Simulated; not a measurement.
# Os2Hf2Co3Br3, a composed functional: a self-consistent calculation at fixed positions

Program: an electronic-structure code (development build), plane waves with its own PAW datasets. The cell is a stack of two films. It was generated, and needn't be a real material.

## Input

Lengths are in Å, energies in eV and positions fractional. Keys for the starting density, mixing and convergence are left out.

```yaml
crystal:
  lattice:
    - [3.237372, -0.026441, -0.013826]
    - [0.037393, -4.764745, 0.025008]
    - [-0.053274, -0.068137, 13.030512]
  atoms:
    - { symbol: Os, position: [0.466936, 0.062407, 0.083198] }
    - { symbol: Os, position: [0.497081, 0.550914, 0.243458] }
    - { symbol: Hf, position: [0.985535, 0.550223, 0.074872] }
    - { symbol: Hf, position: [0.956282, 0.063388, 0.237292] }
    - { symbol: Co, position: [0.96948, 0.171544, 0.452575] }
    - { symbol: Co, position: [0.942095, 0.677258, 0.657562] }
    - { symbol: Co, position: [0.980201, 0.15505, 0.868674] }
    - { symbol: Br, position: [0.467768, 0.657098, 0.452706] }
    - { symbol: Br, position: [0.457003, 0.163352, 0.656968] }
    - { symbol: Br, position: [0.442658, 0.681197, 0.868467] }
kpoints:
  mp_grid: { grid: [6, 4, 2], shift: [0.5, 0.5, 0.5] }
magnetization:
  spin_polarized: false
scf:
  occupations: { method: fermi_dirac }
  lower_state_search: "off"
hamiltonian:
  pseudopotentials: { kind: paw }
  xc: { exchange: { pbe: 0.86, slater: 0.14 }, correlation: pbe }
basis:
  ecutwfc: 420
```

## Result

- Free energy: -77648.8084 eV per cell, -7764.8808 eV per atom (its zero depends on the PAW datasets)
- Energy extrapolated to zero smearing: -77648.4381 eV per cell
- Valence electrons: 156
- k-points at the start of the run: 24
- Spin: not polarised

Electrons near each atom are the smooth valence density's integral over a sphere (radii in Å: Os 1.40, Hf 1.40, Co 1.39, Br 1.40). The spheres may overlap, only waves up to 11 Å⁻¹ are summed, and the values aren't ionic charges.

| Atom | Electrons |
|---|---|
| Os 1 | 14.90 |
| Os 2 | 14.80 |
| Hf 3 | 24.07 |
| Hf 4 | 24.25 |
| Co 5 | 16.01 |
| Co 6 | 15.93 |
| Co 7 | 15.97 |
| Br 8 | 5.98 |
| Br 9 | 5.96 |
| Br 10 | 5.99 |

Long-wave Fourier components of the smooth valence density, as its integral over the cell times exp(-iG·r), in electrons:

| h k l | d, Å | Re | Im |
|---|---|---|---|
| 0 0 1 | 13.030 | 19.3 | -30.1 |
| 0 0 2 | 6.515 | -8.81 | -22.4 |
| 0 1 0 | 4.764 | 5.74 | -10.4 |
| 0 1 1 | 4.490 | -13.0 | -4.91 |
| 0 1 -1 | 4.459 | 3.49 | 3.96 |
| 0 0 3 | 4.343 | -11.5 | -0.23 |
| 0 1 2 | 3.865 | 12.9 | 11.8 |
| 0 1 -2 | 3.826 | -30.3 | -21.5 |
| 0 0 4 | 3.257 | -4.91 | 6.09 |
| 1 0 0 | 3.237 | 45.0 | 10.5 |
| 0 1 3 | 3.227 | -14.8 | 37.2 |
| 0 1 -3 | 3.193 | -19.1 | 7.80 |
| 1 0 -1 | 3.148 | -0.17 | -4.20 |
| 1 0 1 | 3.135 | 2.78 | -2.50 |

This state isn't known to be the ground state.
